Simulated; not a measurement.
# Sr2Tl4, PBE: a self-consistent calculation at fixed positions

Program: an electronic-structure code (development build), plane waves with its own PAW datasets. The cell is a known structure type with other elements put in, then strained and with its atoms displaced. It was generated, and needn't be a real material.

## Input

Lengths are in Å, energies in eV and positions fractional. Keys for the starting density, mixing and convergence are left out.

```yaml
crystal:
  lattice:
    - [-2.695581, 4.081846, 4.528278]
    - [5.458591, 0.109194, -0.063209]
    - [2.868872, 4.21041, -4.546633]
  atoms:
    - { symbol: Sr, position: [0.328242, 0.084715, 0.201638] }
    - { symbol: Sr, position: [0.714394, 0.012862, 0.793521] }
    - { symbol: Tl, position: [0.886281, 0.394134, 0.202457] }
    - { symbol: Tl, position: [0.243636, 0.250247, 0.600114] }
    - { symbol: Tl, position: [0.118097, 0.681548, 0.765081] }
    - { symbol: Tl, position: [0.721458, 0.662185, 0.405222] }
kpoints:
  mp_grid: { grid: [3, 4, 3], shift: [0.0, 0.0, 0.0] }
magnetization:
  spin_polarized: false
scf:
  occupations: { method: fermi_dirac }
  lower_state_search: "off"
hamiltonian:
  pseudopotentials: { kind: paw }
  xc: pbe
basis:
  ecutwfc: 420
```

## Result

- Free energy: -52866.2549 eV per cell, -8811.0425 eV per atom (its zero depends on the PAW datasets)
- Energy extrapolated to zero smearing: -52866.1953 eV per cell
- Valence electrons: 72
- k-points at the start of the run: 19
- Spin: not polarised

Electrons near each atom are the smooth valence density's integral over a sphere (radii in Å: Sr 1.40, Tl 1.40). The spheres may overlap, only waves up to 11 Å⁻¹ are summed, and the values aren't ionic charges.

| Atom | Electrons |
|---|---|
| Sr 1 | 7.97 |
| Sr 2 | 7.98 |
| Tl 3 | 11.31 |
| Tl 4 | 11.38 |
| Tl 5 | 11.38 |
| Tl 6 | 11.30 |

Long-wave Fourier components of the smooth valence density, as its integral over the cell times exp(-iG·r), in electrons:

| h k l | d, Å | Re | Im |
|---|---|---|---|
| 0 0 1 | 6.111 | -9.24 | 0.81 |
| 1 0 0 | 6.088 | 9.43 | 0.36 |
| 1 -1 -1 | 4.714 | -8.13 | 3.08 |
| 0 1 1 | 4.644 | -1.76 | 5.97 |
| 0 1 0 | 4.619 | -4.42 | -2.60 |
| 1 0 -1 | 4.505 | -9.06 | -1.71 |
| 1 -1 0 | 4.473 | -1.63 | -7.52 |
| 1 0 1 | 4.144 | 13.7 | 3.84 |
| 1 -1 -2 | 3.269 | 21.3 | 0.83 |
| 2 -1 -1 | 3.201 | -11.8 | 0.77 |
| 1 1 0 | 3.199 | -16.9 | -3.12 |
| 0 1 2 | 3.171 | -19.0 | -1.09 |
| 0 1 -1 | 3.147 | 8.81 | -5.97 |
| 1 1 1 | 3.136 | -14.4 | 8.87 |

This state isn't known to be the ground state.
